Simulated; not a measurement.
# Pr2Bi2, PBE: a self-consistent calculation at fixed positions

Program: an electronic-structure code (development build), plane waves with its own PAW datasets. The cell matches entry 9008699 of the Crystallography Open Database, at 0.992 times its volume per atom.

## Input

Lengths are in Å, energies in eV and positions fractional. Keys for the starting density, mixing and convergence are left out.

```yaml
crystal:
  lattice:
    - [3.21569191, 6.43138382, 3.21569191]
    - [3.21569191, 0.0, 3.21569191]
    - [-3.21569191, 0.0, 3.21569191]
  atoms:
    - { symbol: Pr, position: [0.0, 0.0, 0.0], spin: 2.0 }
    - { symbol: Pr, position: [0.5, 0.0, 0.5], spin: -2.0 }
    - { symbol: Bi, position: [0.0, 0.5, 0.5] }
    - { symbol: Bi, position: [0.5, 0.5, 0.0] }
kpoints:
  mp_grid: { grid: [3, 5, 4], shift: [0.5, 0.5, 0.5] }
magnetization:
  spin_polarized: true
scf:
  occupations: { method: methfessel_paxton, width: 0.0135 }
hamiltonian:
  pseudopotentials: { kind: paw }
  xc: pbe
basis:
  ecutwfc: 420
```

## Result

- Free energy: -38665.7042 eV per cell, -9666.4261 eV per atom (its zero depends on the PAW datasets)
- Energy extrapolated to zero smearing: -38665.7042 eV per cell
- Valence electrons: 56
- k-points at the start of the run: 30 (the crystal's symmetry wasn't imposed)
- Spin: collinear
- Total spin moment of the cell: about 0.0 μB

Electrons near each atom are the smooth valence density's integral over a sphere (radii in Å: Pr 1.40, Bi 1.40). The spheres may overlap, only waves up to 11 Å⁻¹ are summed, and the values aren't ionic charges. The spin moments are the program's own, from other spheres that don't overlap.

| Atom | Electrons | Spin moment, μB |
|---|---|---|
| Pr 1 | 10.42 | 2.10 |
| Pr 2 | 10.42 | -2.10 |
| Bi 3 | 13.07 | -0.02 |
| Bi 4 | 13.07 | 0.02 |

Long-wave Fourier components of the smooth valence density, as its integral over the cell times exp(-iG·r), in electrons:

| h k l | d, Å | Re | Im |
|---|---|---|---|
| 1 0 -1 | 3.713 | -4.98 | 0.00 |
| 2 1 0 | 3.713 | -5.00 | 0.00 |
| 0 1 0 | 3.713 | -5.00 | 0.00 |
| 1 0 1 | 3.713 | -4.98 | 0.00 |
| 1 1 1 | 3.216 | 29.3 | 0.00 |
| 1 1 -1 | 3.216 | 29.3 | 0.00 |
| 2 0 0 | 3.216 | 29.3 | 0.00 |
| 3 1 -1 | 2.274 | 17.7 | 0.00 |
| 0 0 2 | 2.274 | 17.8 | 0.00 |
| 1 -1 -1 | 2.274 | 17.7 | 0.00 |
| 2 2 0 | 2.274 | 17.7 | 0.00 |
| 3 1 1 | 2.274 | 17.7 | 0.00 |
| 1 -1 1 | 2.274 | 17.7 | 0.00 |
| 1 0 -2 | 2.144 | 0.05 | 0.00 |

This state isn't known to be the ground state. An open f shell has many self-consistent states, and a run often ends in a higher one.
